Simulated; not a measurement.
# Cs2Gd2Mn2S6, r2SCAN: a self-consistent calculation at fixed positions

Program: an electronic-structure code (development build), plane waves with its own PAW datasets. The cell is a known structure type with other elements put in, at an estimated volume. It was generated, and needn't be a real material.

## Input

Lengths are in Å, energies in eV and positions fractional. Keys for the starting density, mixing and convergence are left out.

```yaml
crystal:
  lattice:
    - [4.065181, 0.0, 0.0]
    - [2.03259, -7.563607, 0.0]
    - [0.0, 0.0, -10.690115]
  atoms:
    - { symbol: Cs, position: [0.73992, 0.52016, 0.75] }
    - { symbol: Cs, position: [0.26008, 0.47984, 0.25] }
    - { symbol: Gd, position: [0.0, 0.0, 0.0] }
    - { symbol: Gd, position: [0.0, 0.0, 0.5] }
    - { symbol: Mn, position: [0.45994, 0.08012, 0.75] }
    - { symbol: Mn, position: [0.54006, 0.91988, 0.25] }
    - { symbol: S, position: [0.38003, 0.23994, 0.94435] }
    - { symbol: S, position: [0.61997, 0.76006, 0.44435] }
    - { symbol: S, position: [0.61997, 0.76006, 0.05565] }
    - { symbol: S, position: [0.38003, 0.23994, 0.55565] }
    - { symbol: S, position: [0.0541, 0.8918, 0.75] }
    - { symbol: S, position: [0.9459, 0.1082, 0.25] }
kpoints:
  mp_grid: { grid: [5, 3, 2], shift: [0.5, 0.5, 0.5] }
magnetization:
  spin_polarized: false
scf:
  occupations: { method: fermi_dirac }
  lower_state_search: standard
hamiltonian:
  pseudopotentials: { kind: paw }
  xc: r2scan
basis:
  ecutwfc: 500
```

## Result

- Free energy: -43305.8507 eV per cell, -3608.8209 eV per atom (its zero depends on the PAW datasets)
- Energy extrapolated to zero smearing: -43305.6402 eV per cell
- Valence electrons: 120
- k-points at the start of the run: 8
- Spin: not polarised

Electrons near each atom are the smooth valence density's integral over a sphere (radii in Å: Cs 1.40, Gd 1.40, Mn 1.40, S 1.32). The spheres may overlap, only waves up to 11 Å⁻¹ are summed, and the values aren't ionic charges.

| Atom | Electrons |
|---|---|
| Cs 1 | 6.69 |
| Cs 2 | 6.69 |
| Gd 3 | 15.81 |
| Gd 4 | 15.81 |
| Mn 5 | 14.26 |
| Mn 6 | 14.26 |
| S 7 | 5.33 |
| S 8 | 5.33 |
| S 9 | 5.33 |
| S 10 | 5.33 |
| S 11 | 5.35 |
| S 12 | 5.35 |

Long-wave Fourier components of the smooth valence density, as its integral over the cell times exp(-iG·r), in electrons:

| h k l | d, Å | Re | Im |
|---|---|---|---|
| 0 1 0 | 7.564 | 51.8 | 0.00 |
| 0 1 1 | 6.174 | 12.0 | 0.00 |
| 0 1 -1 | 6.174 | -12.0 | 0.00 |
| 0 0 2 | 5.345 | -3.78 | 0.00 |
| 0 1 2 | 4.365 | 9.82 | 0.00 |
| 0 1 -2 | 4.365 | 9.82 | 0.00 |
| 1 0 0 | 3.926 | -2.19 | 0.00 |
| 1 1 0 | 3.926 | -2.19 | 0.00 |
| 0 2 0 | 3.782 | 32.7 | 0.00 |
| 1 0 1 | 3.685 | 3.03 | 0.00 |
| 1 0 -1 | 3.685 | -3.03 | 0.00 |
| 1 1 1 | 3.685 | -3.03 | 0.00 |
| 1 1 -1 | 3.685 | 3.03 | 0.00 |
| 0 2 1 | 3.565 | 15.0 | 0.00 |

This state isn't known to be the ground state.
